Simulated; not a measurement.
# Bi2Mg2Ba, PBE: a self-consistent calculation at fixed positions

Program: an electronic-structure code (development build), plane waves with its own PAW datasets. The cell is strained, with displaced atoms. It was generated, and needn't be a real material.

## Input

Lengths are in Å, energies in eV and positions fractional. Keys for the starting density, mixing and convergence are left out.

```yaml
crystal:
  lattice:
    - [2.398343, 4.130189, 0.005305]
    - [-2.393608, 4.127455, 0.003019]
    - [0.003867, 0.008129, 8.071954]
  atoms:
    - { symbol: Bi, position: [0.327541, 0.30714, 0.264188] }
    - { symbol: Bi, position: [0.654566, 0.696781, 0.740117] }
    - { symbol: Mg, position: [0.304706, 0.37767, 0.665634] }
    - { symbol: Mg, position: [0.64702, 0.657795, 0.359405] }
    - { symbol: Ba, position: [0.999414, 0.987393, 0.002629] }
kpoints:
  mp_grid: { grid: [4, 4, 3], shift: [0.5, 0.5, 0.0] }
magnetization:
  spin_polarized: false
scf:
  occupations: { method: fermi_dirac }
  lower_state_search: "off"
hamiltonian:
  pseudopotentials: { kind: paw }
  xc: pbe
basis:
  ecutwfc: 420
```

## Result

- Free energy: -34593.0228 eV per cell, -6918.6046 eV per atom (its zero depends on the PAW datasets)
- Energy extrapolated to zero smearing: -34593.0214 eV per cell
- Valence electrons: 60
- k-points at the start of the run: 24
- Spin: not polarised

Electrons near each atom are the smooth valence density's integral over a sphere (radii in Å: Bi 1.40, Mg 1.40, Ba 1.40). The spheres may overlap, only waves up to 11 Å⁻¹ are summed, and the values aren't ionic charges.

| Atom | Electrons |
|---|---|
| Bi 1 | 13.05 |
| Bi 2 | 13.08 |
| Mg 3 | 8.91 |
| Mg 4 | 8.89 |
| Ba 5 | 7.40 |

Long-wave Fourier components of the smooth valence density, as the integral over the cell of the density times exp(-iG·r), in electrons:

| h k l | d, Å | Re | Im |
|---|---|---|---|
| 0 0 1 | 8.072 | -4.34 | 0.70 |
| 1 0 0 | 4.147 | -13.0 | -1.73 |
| 0 1 0 | 4.143 | -11.9 | 1.65 |
| 1 1 0 | 4.129 | -13.9 | -0.38 |
| 0 0 2 | 4.036 | -20.7 | 1.25 |
| 1 0 1 | 3.691 | 4.12 | 0.37 |
| 0 1 1 | 3.686 | 2.02 | -2.14 |
| 1 0 -1 | 3.686 | 15.2 | -0.29 |
| 0 1 -1 | 3.685 | 19.2 | 0.61 |
| 1 1 1 | 3.679 | 12.2 | 1.12 |
| 1 1 -1 | 3.673 | 5.46 | 1.44 |
| 1 0 2 | 2.895 | 3.73 | 0.24 |
| 0 1 2 | 2.891 | 3.69 | 1.72 |
| 0 1 -2 | 2.890 | 19.3 | 0.96 |

This state isn't known to be the ground state.
